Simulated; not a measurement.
# LaAs, r2SCAN: a self-consistent calculation at fixed positions

Program: an electronic-structure code (development build), plane waves with its own PAW datasets. The cell is a known structure type with other elements put in, at an estimated volume. It was generated, and needn't be a real material.

## Input

Lengths are in Å, energies in eV and positions fractional. Keys for the starting density, mixing and convergence are left out.

```yaml
crystal:
  lattice:
    - [0.0, 3.095948, 3.095948]
    - [3.095948, 0.0, 3.095948]
    - [3.095948, 3.095948, 0.0]
  atoms:
    - { symbol: La, position: [0.0, 0.0, 0.0] }
    - { symbol: As, position: [0.5, 0.5, 0.5] }
kpoints:
  mp_grid: { grid: [5, 5, 5], shift: [0.0, 0.0, 0.0] }
magnetization:
  spin_polarized: false
scf:
  occupations: { method: fermi_dirac }
  lower_state_search: "off"
hamiltonian:
  pseudopotentials: { kind: paw }
  xc: r2scan
basis:
  ecutwfc: 500
```

## Result

- Free energy: -11132.9198 eV per cell, -5566.4599 eV per atom (its zero depends on the PAW datasets)
- Energy extrapolated to zero smearing: -11132.9142 eV per cell
- Valence electrons: 26
- k-points at the start of the run: 10
- Spin: not polarised

Electrons near each atom are the smooth valence density's integral over a sphere (radii in Å: La 1.40, As 1.40). The spheres may overlap, only waves up to 11 Å⁻¹ are summed, and the values aren't ionic charges.

| Atom | Electrons |
|---|---|
| La 1 | 8.14 |
| As 2 | 14.23 |

Long-wave Fourier components of the smooth valence density, as its integral over the cell times exp(-iG·r), in electrons:

| h k l | d, Å | Re | Im |
|---|---|---|---|
| 0 0 1 | 3.575 | -6.16 | 0.00 |
| 0 1 0 | 3.575 | -6.16 | 0.00 |
| 1 0 0 | 3.575 | -6.16 | 0.00 |
| 1 1 1 | 3.575 | -6.16 | 0.00 |
| 0 1 1 | 3.096 | 14.5 | 0.00 |
| 1 0 1 | 3.096 | 14.5 | 0.00 |
| 1 1 0 | 3.096 | 14.5 | 0.00 |
| 0 1 -1 | 2.189 | 9.70 | 0.00 |
| 1 0 -1 | 2.189 | 9.70 | 0.00 |
| 1 1 2 | 2.189 | 9.70 | 0.00 |
| 1 2 1 | 2.189 | 9.70 | 0.00 |
| 1 -1 0 | 2.189 | 9.70 | 0.00 |
| 2 1 1 | 2.189 | 9.70 | 0.00 |
| 0 1 2 | 1.867 | -5.47 | 0.00 |

This state isn't known to be the ground state.
